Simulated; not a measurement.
# As2Ir4, PBE: a self-consistent calculation at fixed positions

Program: an electronic-structure code (development build), plane waves with its own PAW datasets. The cell is a known structure type with other elements put in, at an estimated volume. It was generated, and needn't be a real material.

## Input

Lengths are in Å, energies in eV and positions fractional. Keys for the starting density, mixing and convergence are left out.

```yaml
crystal:
  lattice:
    - [3.8177476, 0.0, 0.0]
    - [0.0, 3.8177476, 0.0]
    - [0.0, 0.0, 5.98866381]
  atoms:
    - { symbol: As, position: [0.0, 0.5, 0.709] }
    - { symbol: As, position: [0.5, 0.0, 0.291] }
    - { symbol: Ir, position: [0.0, 0.0, 0.0], spin: 1, spin_axis: [-0.30409, 0.26194, -0.91592] }
    - { symbol: Ir, position: [0.5, 0.5, 0.0], spin: 1, spin_axis: [0.21785, 0.48391, -0.84757] }
    - { symbol: Ir, position: [0.0, 0.5, 0.303], spin: 1, spin_axis: [0.90182, -0.10493, 0.41917] }
    - { symbol: Ir, position: [0.5, 0.0, 0.697], spin: 1, spin_axis: [0.65681, 0.1886, -0.73009] }
kpoints:
  mp_grid: { grid: [5, 5, 3], shift: [0.0, 0.0, 0.5] }
magnetization:
  noncollinear: true
  spin_orbit: false
scf:
  occupations: { method: fermi_dirac }
hamiltonian:
  pseudopotentials: { kind: paw }
  xc: pbe
basis:
  ecutwfc: 420
```

## Result

- Free energy: -57450.7421 eV per cell, -9575.1237 eV per atom (its zero depends on the PAW datasets)
- Energy extrapolated to zero smearing: -57450.6383 eV per cell
- Valence electrons: 98
- k-points at the start of the run: 27
- Spin: spinor wavefunctions, with every site's spin moment under 0.01 μB

Electrons near each atom are the smooth valence density's integral over a sphere (radii in Å: As 1.40, Ir 1.40). The spheres may overlap, only waves up to 11 Å⁻¹ are summed, and the values aren't ionic charges.

| Atom | Electrons |
|---|---|
| As 1 | 14.56 |
| As 2 | 14.56 |
| Ir 3 | 16.48 |
| Ir 4 | 16.48 |
| Ir 5 | 16.25 |
| Ir 6 | 16.25 |

Long-wave Fourier components of the smooth valence density, as its integral over the cell times exp(-iG·r), in electrons:

| h k l | d, Å | Re | Im |
|---|---|---|---|
| 0 0 1 | 5.989 | 13.0 | 0.00 |
| 0 1 1 | 3.219 | 0.00 | -0.07 |
| 0 1 -1 | 3.219 | 0.00 | 0.07 |
| 1 0 1 | 3.219 | 0.00 | 0.07 |
| 1 0 -1 | 3.219 | 0.00 | -0.07 |
| 0 0 2 | 2.994 | -13.1 | 0.00 |
| 1 1 0 | 2.700 | -18.6 | 0.00 |
| 1 -1 0 | 2.700 | -18.6 | 0.00 |
| 1 1 1 | 2.461 | 25.4 | 0.00 |
| 1 1 -1 | 2.461 | 25.4 | 0.00 |
| 1 -1 1 | 2.461 | 25.4 | 0.00 |
| 1 -1 -1 | 2.461 | 25.4 | 0.00 |
| 0 1 2 | 2.356 | 0.00 | -1.02 |
| 0 1 -2 | 2.356 | 0.00 | 1.02 |

This state isn't known to be the ground state.
